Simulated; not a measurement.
# Sn4Sb4, a composed functional: a self-consistent calculation at fixed positions

Program: an electronic-structure code (development build), plane waves with its own PAW datasets. The cell is strained, with displaced atoms. It was generated, and needn't be a real material.

## Input

Lengths are in Å, energies in eV and positions fractional. Keys for the starting density, mixing and convergence are left out.

```yaml
crystal:
  lattice:
    - [-6.358093, -0.02458, 0.053428]
    - [-0.053428, -0.053078, 6.142764]
    - [3.176913, 6.284138, 2.99159]
  atoms:
    - { symbol: Sn, position: [0.962136, 0.954807, 0.933851] }
    - { symbol: Sn, position: [0.522206, 0.409475, 0.037227] }
    - { symbol: Sn, position: [0.793945, 0.773346, 0.492412] }
    - { symbol: Sn, position: [0.21813, 0.251981, 0.474727] }
    - { symbol: Sb, position: [0.791916, 0.231292, 0.478619] }
    - { symbol: Sb, position: [0.250317, 0.707929, 0.484862] }
    - { symbol: Sb, position: [0.949252, 0.567383, 0.922838] }
    - { symbol: Sb, position: [0.459896, 0.972096, 0.992247] }
kpoints:
  mp_grid: { grid: [2, 2, 2], shift: [0, 0, 0] }
magnetization:
  spin_polarized: false
scf:
  occupations: { method: fermi_dirac }
hamiltonian:
  pseudopotentials: { kind: paw }
  xc: { preset: r2scan0, exx: 0.361 }
basis:
  ecutwfc: 500
```

## Result

The hybrid ran on the mesh above. Its free energy and density were then corrected to a 3×3×3 mesh, by adding the change that an r2SCAN run showed between the two meshes.

- Free energy: -50146.9289 eV per cell, -6268.3661 eV per atom (its zero depends on the PAW datasets)
- Valence electrons: 116
- k-points at the start of the run: 8
- Spin: not polarised

Electrons near each atom are the smooth valence density's integral over a sphere (radii in Å: Sn 1.40, Sb 1.40). The spheres may overlap, only waves up to 11 Å⁻¹ are summed, and the values aren't ionic charges.

| Atom | Electrons |
|---|---|
| Sn 1 | 12.32 |
| Sn 2 | 12.10 |
| Sn 3 | 12.20 |
| Sn 4 | 12.14 |
| Sb 5 | 13.23 |
| Sb 6 | 13.00 |
| Sb 7 | 13.28 |
| Sb 8 | 13.01 |

Long-wave Fourier components of the smooth valence density, as its integral over the cell times exp(-iG·r), in electrons:

| h k l | d, Å | Re | Im |
|---|---|---|---|
| 0 0 1 | 6.298 | -2.48 | 3.33 |
| 1 0 -1 | 5.693 | -7.85 | -6.25 |
| 1 0 0 | 5.658 | 8.31 | 4.49 |
| 0 1 0 | 5.557 | 2.02 | 3.89 |
| 0 1 1 | 5.484 | -3.89 | 5.95 |
| 1 1 0 | 4.455 | -0.67 | 9.73 |
| 1 -1 -1 | 4.380 | -3.88 | -20.9 |
| 1 1 -1 | 3.667 | -3.41 | 5.82 |
| 1 -1 0 | 3.607 | -2.04 | -6.92 |
| 1 1 1 | 3.607 | -6.07 | -2.82 |
| 1 -1 -2 | 3.584 | -3.88 | 0.70 |
| 1 0 -2 | 3.516 | 2.52 | -17.4 |
| 0 1 -1 | 3.494 | 8.03 | 1.59 |
| 1 0 1 | 3.491 | -11.3 | 12.8 |

This state isn't known to be the ground state.
